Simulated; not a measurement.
# W2LiO8Ni, PBE +U: a self-consistent calculation at fixed positions

Program: an electronic-structure code (development build), plane waves with its own PAW datasets. The cell is a crystal's, with a point defect. It was generated, and needn't be a real material.

## Input

Lengths are in Å, energies in eV and positions fractional. Keys for the starting density, mixing and convergence are left out.

```yaml
crystal:
  lattice:
    - [4.766836, -0.019359, 0.113862]
    - [-2.358503, 5.015165, -0.131183]
    - [0.263525, 2.082087, 5.230741]
  atoms:
    - { symbol: W, position: [0.27535, 0.533771, 0.664443], spin: 1.0 }
    - { symbol: W, position: [0.72725, 0.460913, 0.334021], spin: 1.0 }
    - { symbol: Li, position: [0.963451, 0.920175, 0.751051], spin: 0.0 }
    - { symbol: O, position: [0.965524, 0.245443, 0.917313], spin: 0.0 }
    - { symbol: O, position: [0.029291, 0.752556, 0.084347], spin: 0.0 }
    - { symbol: O, position: [0.520127, 0.749899, 0.810838], spin: 0.0 }
    - { symbol: O, position: [0.487462, 0.243315, 0.188895], spin: 0.0 }
    - { symbol: O, position: [0.554371, 0.726072, 0.323], spin: 0.0 }
    - { symbol: O, position: [0.445647, 0.278912, 0.675455], spin: 0.0 }
    - { symbol: O, position: [0.042729, 0.724607, 0.54604], spin: 0.0 }
    - { symbol: O, position: [0.956505, 0.27219, 0.451038], spin: 0.0 }
    - { symbol: Ni, position: [0.495348, 0.993497, 0.003689], spin: 2.0 }
kpoints:
  mp_grid: { grid: [4, 4, 4], shift: [0.0, 0.0, 0.0] }
magnetization:
  spin_polarized: true
scf:
  occupations: { method: fermi_dirac }
  lower_state_search: "off"
hamiltonian:
  pseudopotentials: { kind: paw }
  xc: pbe
  hubbard:
    projectors: all-electron-ortho-atomic
    sites:
      - { species: Ni, l: d, u_eff: 3.76 }
      - { species: W, l: d, u_eff: 3.03 }
basis:
  ecutwfc: 420
```

## Result

- Free energy: -31345.8787 eV per cell, -2612.1566 eV per atom (its zero depends on the PAW datasets)
- Energy extrapolated to zero smearing: -31345.7975 eV per cell
- Valence electrons: 97
- k-points at the start of the run: 36
- Spin: collinear
- Total spin moment of the cell: about 1.3 μB

Electrons near each atom are the smooth valence density's integral over a sphere (radii in Å: W 1.40, Li 1.40, O 0.95, Ni 1.38). The spheres may overlap, only waves up to 11 Å⁻¹ are summed, and the values aren't ionic charges. The spin moments are the program's own, from other spheres that don't overlap.

| Atom | Electrons | Spin moment, μB |
|---|---|---|
| W 1 | 14.11 | 0.02 |
| W 2 | 14.13 | 0.02 |
| Li 3 | 3.83 | 0.00 |
| O 4 | 5.79 | -0.07 |
| O 5 | 5.85 | -0.05 |
| O 6 | 5.88 | -0.01 |
| O 7 | 5.83 | -0.02 |
| O 8 | 5.82 | 0.00 |
| O 9 | 5.87 | 0.01 |
| O 10 | 5.74 | -0.10 |
| O 11 | 5.73 | -0.10 |
| Ni 12 | 17.73 | 1.50 |

Long-wave Fourier components of the smooth valence density, as its integral over the cell times exp(-iG·r), in electrons:

| h k l | d, Å | Re | Im |
|---|---|---|---|
| 0 0 1 | 5.253 | 3.26 | 1.75 |
| 0 1 0 | 4.677 | -4.98 | 1.43 |
| 0 1 1 | 4.347 | 24.2 | 1.97 |
| 1 -1 0 | 4.283 | -14.7 | -0.30 |
| 1 0 0 | 4.197 | -15.6 | 0.53 |
| 1 0 1 | 3.708 | 2.61 | 1.97 |
| 1 -1 -1 | 3.492 | 4.03 | -3.03 |
| 1 -1 1 | 3.170 | -28.4 | 3.00 |
| 0 1 -1 | 3.002 | 24.8 | -0.36 |
| 1 0 -1 | 2.971 | -25.6 | -2.06 |
| 0 1 2 | 2.746 | 19.1 | -0.66 |
| 1 1 1 | 2.698 | -23.5 | 0.59 |
| 1 -2 -1 | 2.652 | -21.3 | -0.73 |
| 1 -2 0 | 2.638 | -7.92 | -0.95 |

This state isn't known to be the ground state.
